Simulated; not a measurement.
# CrRb2F6, PBE +U: a self-consistent calculation at fixed positions

Program: an electronic-structure code (development build), plane waves with its own PAW datasets. The cell is a slab in vacuum. It was generated, and needn't be a real material.

## Input

Lengths are in Å, energies in eV and positions fractional. Keys for the starting density, mixing and convergence are left out.

```yaml
crystal:
  lattice:
    - [6.091411, 0.0, 0.0]
    - [2.878642, -5.115528, 0.0]
    - [0.0, 0.0, 20.402908]
  atoms:
    - { symbol: Cr, position: [0.161286, 0.164743, 0.1215], spin: 3.0 }
    - { symbol: Rb, position: [0.500986, 0.493995, 0.186166] }
    - { symbol: Rb, position: [0.826814, 0.835292, 0.05958] }
    - { symbol: F, position: [0.426738, 0.041975, 0.17015] }
    - { symbol: F, position: [0.025304, 0.441592, 0.170337] }
    - { symbol: F, position: [0.889583, 0.302597, 0.073304] }
    - { symbol: F, position: [0.293567, 0.895967, 0.07389] }
    - { symbol: F, position: [0.297261, 0.303124, 0.071896] }
    - { symbol: F, position: [0.030063, 0.030568, 0.170224] }
kpoints:
  mp_grid: { grid: [4, 4, 1], shift: [0.0, 0.0, 0.0] }
magnetization:
  spin_polarized: true
scf:
  occupations: { method: fermi_dirac, width: 0.0135 }
hamiltonian:
  pseudopotentials: { kind: paw }
  xc: pbe
  hubbard:
    sites: [{ species: Cr, l: d, u_eff: 1.89 }]
    projectors: all-electron-ortho-atomic
basis:
  ecutwfc: 420
```

## Result

- Free energy: -14767.4331 eV per cell, -1640.8259 eV per atom (its zero depends on the PAW datasets)
- Energy extrapolated to zero smearing: -14767.4331 eV per cell
- Valence electrons: 74
- k-points at the start of the run: 10
- Spin: collinear
- Total spin moment of the cell: about 2.0 μB

Electrons near each atom are the smooth valence density's integral over a sphere (radii in Å: Cr 1.40, Rb 1.40, F 0.96). The spheres may overlap, only waves up to 11 Å⁻¹ are summed, and the values aren't ionic charges. The spin moments are the program's own, from other spheres that don't overlap.

| Atom | Electrons | Spin moment, μB |
|---|---|---|
| Cr 1 | 17.37 | 1.44 |
| Rb 2 | 7.44 | 0.00 |
| Rb 3 | 7.44 | 0.00 |
| F 4 | 6.79 | 0.03 |
| F 5 | 6.78 | 0.01 |
| F 6 | 6.78 | 0.03 |
| F 7 | 6.80 | 0.02 |
| F 8 | 6.77 | 0.01 |
| F 9 | 6.80 | 0.02 |

Eigenvalues of the Hubbard occupation matrices (spin up; spin down):

- Cr 1 3d: 0.27 0.34 0.34 0.96 0.97; 0.18 0.18 0.22 0.30 0.31

Long-wave Fourier components of the smooth valence density, as the integral over the cell of the density times exp(-iG·r), in electrons:

| h k l | d, Å | Re | Im |
|---|---|---|---|
| 0 0 1 | 20.403 | 50.5 | -48.5 |
| 0 0 2 | 10.201 | 2.34 | -58.8 |
| 0 0 3 | 6.801 | -28.3 | -32.0 |
| 1 0 0 | 5.309 | 11.1 | -17.7 |
| 1 1 0 | 5.158 | -9.56 | -18.0 |
| 1 0 1 | 5.138 | -3.61 | -17.9 |
| 1 0 -1 | 5.138 | 22.1 | -5.57 |
| 0 1 0 | 5.115 | 10.3 | -18.4 |
| 0 0 4 | 5.101 | -24.6 | -2.13 |
| 1 1 1 | 5.001 | -21.2 | -6.93 |
| 1 1 -1 | 5.001 | 4.85 | -17.2 |
| 0 1 1 | 4.962 | -4.59 | -17.8 |
| 0 1 -1 | 4.962 | 22.0 | -6.59 |
| 1 0 2 | 4.709 | -12.8 | -9.03 |

This state isn't known to be the ground state.
